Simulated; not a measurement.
# Li2SnZn, PBE: a self-consistent calculation at fixed positions

Program: an electronic-structure code (development build), plane waves with its own PAW datasets. The cell is strained, with displaced atoms. It was generated, and needn't be a real material.

## Input

Lengths are in Å, energies in eV and positions fractional. Keys for the starting density, mixing and convergence are left out.

```yaml
crystal:
  lattice:
    - [-0.017773, 3.305918, 3.310368]
    - [3.325585, -0.023294, 3.315889]
    - [3.298386, 3.28424, 0.003905]
  atoms:
    - { symbol: Li, position: [0.263125, 0.246329, 0.234238] }
    - { symbol: Li, position: [0.757241, 0.745746, 0.744315] }
    - { symbol: Sn, position: [0.00295, 0.992953, 0.995866] }
    - { symbol: Zn, position: [0.509415, 0.497331, 0.493561] }
kpoints:
  mp_grid: { grid: [5, 5, 5], shift: [0.0, 0.5, 0.5] }
magnetization:
  spin_polarized: false
scf:
  occupations: { method: fermi_dirac }
  lower_state_search: "off"
hamiltonian:
  pseudopotentials: { kind: paw }
  xc: pbe
basis:
  ecutwfc: 420
```

## Result

- Free energy: -9753.7213 eV per cell, -2438.4303 eV per atom (its zero depends on the PAW datasets)
- Energy extrapolated to zero smearing: -9753.7035 eV per cell
- Valence electrons: 32
- k-points at the start of the run: 63
- Spin: not polarised

Electrons near each atom are the smooth valence density's integral over a sphere (radii in Å: Li 1.40, Sn 1.40, Zn 1.40). The spheres may overlap, only waves up to 11 Å⁻¹ are summed, and the values aren't ionic charges.

| Atom | Electrons |
|---|---|
| Li 1 | 2.71 |
| Li 2 | 2.71 |
| Sn 3 | 12.18 |
| Zn 4 | 11.00 |

Long-wave Fourier components of the smooth valence density, as its integral over the cell times exp(-iG·r), in electrons:

| h k l | d, Å | Re | Im |
|---|---|---|---|
| 0 1 0 | 3.847 | 0.31 | 0.28 |
| 1 0 0 | 3.838 | 0.25 | 0.38 |
| 1 1 1 | 3.811 | 0.24 | 0.52 |
| 0 0 1 | 3.805 | 0.44 | -0.12 |
| 0 1 1 | 3.321 | 13.8 | 0.76 |
| 1 1 0 | 3.311 | 13.8 | 0.01 |
| 1 0 1 | 3.307 | 13.8 | -0.11 |
| 1 -1 0 | 2.359 | 16.7 | -1.23 |
| 1 2 1 | 2.348 | 16.7 | 0.88 |
| 1 0 -1 | 2.341 | 16.6 | -1.41 |
| 0 1 -1 | 2.340 | 16.7 | -0.19 |
| 2 1 1 | 2.339 | 16.7 | -0.34 |
| 1 1 2 | 2.327 | 16.6 | 1.06 |
| 0 2 1 | 2.010 | -1.27 | 0.11 |

This state isn't known to be the ground state.
